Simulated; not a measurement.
# Sb4Pr2Pd2, PBEsol: a self-consistent calculation at fixed positions

Program: an electronic-structure code (development build), plane waves with its own PAW datasets. The cell matches entry 1526712 of the Crystallography Open Database, at 1.036 times its volume per atom.

## Input

Lengths are in Å, energies in eV and positions fractional. Keys for the starting density, mixing and convergence are left out.

```yaml
crystal:
  lattice:
    - [4.52851773, 0.0, 0.0]
    - [0.0, 4.52851773, 0.0]
    - [0.0, 0.0, 9.93362068]
  atoms:
    - { symbol: Sb, position: [0.75, 0.25, 0.5] }
    - { symbol: Sb, position: [0.25, 0.75, 0.5] }
    - { symbol: Sb, position: [0.25, 0.25, 0.6564] }
    - { symbol: Sb, position: [0.75, 0.75, 0.3436] }
    - { symbol: Pr, position: [0.25, 0.25, 0.2622] }
    - { symbol: Pr, position: [0.75, 0.75, 0.7378] }
    - { symbol: Pd, position: [0.75, 0.25, 0.0] }
    - { symbol: Pd, position: [0.25, 0.75, 0.0] }
kpoints:
  mp_grid: { grid: [4, 4, 2], shift: [0.0, 0.0, 0.0] }
magnetization:
  spin_polarized: false
scf:
  occupations: { method: fermi_dirac }
  lower_state_search: "off"
hamiltonian:
  pseudopotentials: { kind: paw }
  xc: pbesol
basis:
  ecutwfc: 420
```

## Result

- Free energy: -53124.6017 eV per cell, -6640.5752 eV per atom (its zero depends on the PAW datasets)
- Energy extrapolated to zero smearing: -53124.1536 eV per cell
- Valence electrons: 122
- k-points at the start of the run: 12
- Spin: not polarised

Electrons near each atom are the smooth valence density's integral over a sphere (radii in Å: Sb 1.40, Pr 1.40, Pd 1.40). The spheres may overlap, only waves up to 11 Å⁻¹ are summed, and the values aren't ionic charges.

| Atom | Electrons |
|---|---|
| Sb 1 | 13.47 |
| Sb 2 | 13.47 |
| Sb 3 | 13.35 |
| Sb 4 | 13.35 |
| Pr 5 | 10.43 |
| Pr 6 | 10.43 |
| Pd 7 | 16.91 |
| Pd 8 | 16.91 |

Long-wave Fourier components of the smooth valence density, as its integral over the cell times exp(-iG·r), in electrons:

| h k l | d, Å | Re | Im |
|---|---|---|---|
| 0 0 1 | 9.934 | -11.2 | 0.00 |
| 0 0 2 | 4.967 | 27.3 | 0.00 |
| 0 1 1 | 4.120 | 2.44 | 0.00 |
| 0 1 -1 | 4.120 | -2.44 | 0.00 |
| 1 0 1 | 4.120 | 2.44 | 0.00 |
| 1 0 -1 | 4.120 | -2.44 | 0.00 |
| 0 1 2 | 3.346 | -15.6 | 0.00 |
| 0 1 -2 | 3.346 | 15.6 | 0.00 |
| 1 0 2 | 3.346 | -15.6 | 0.00 |
| 1 0 -2 | 3.346 | 15.6 | 0.00 |
| 0 0 3 | 3.311 | 27.9 | 0.00 |
| 1 1 0 | 3.202 | 12.2 | 0.00 |
| 1 -1 0 | 3.202 | -12.2 | 0.00 |
| 1 1 1 | 3.048 | 16.4 | 0.00 |

This state isn't known to be the ground state.
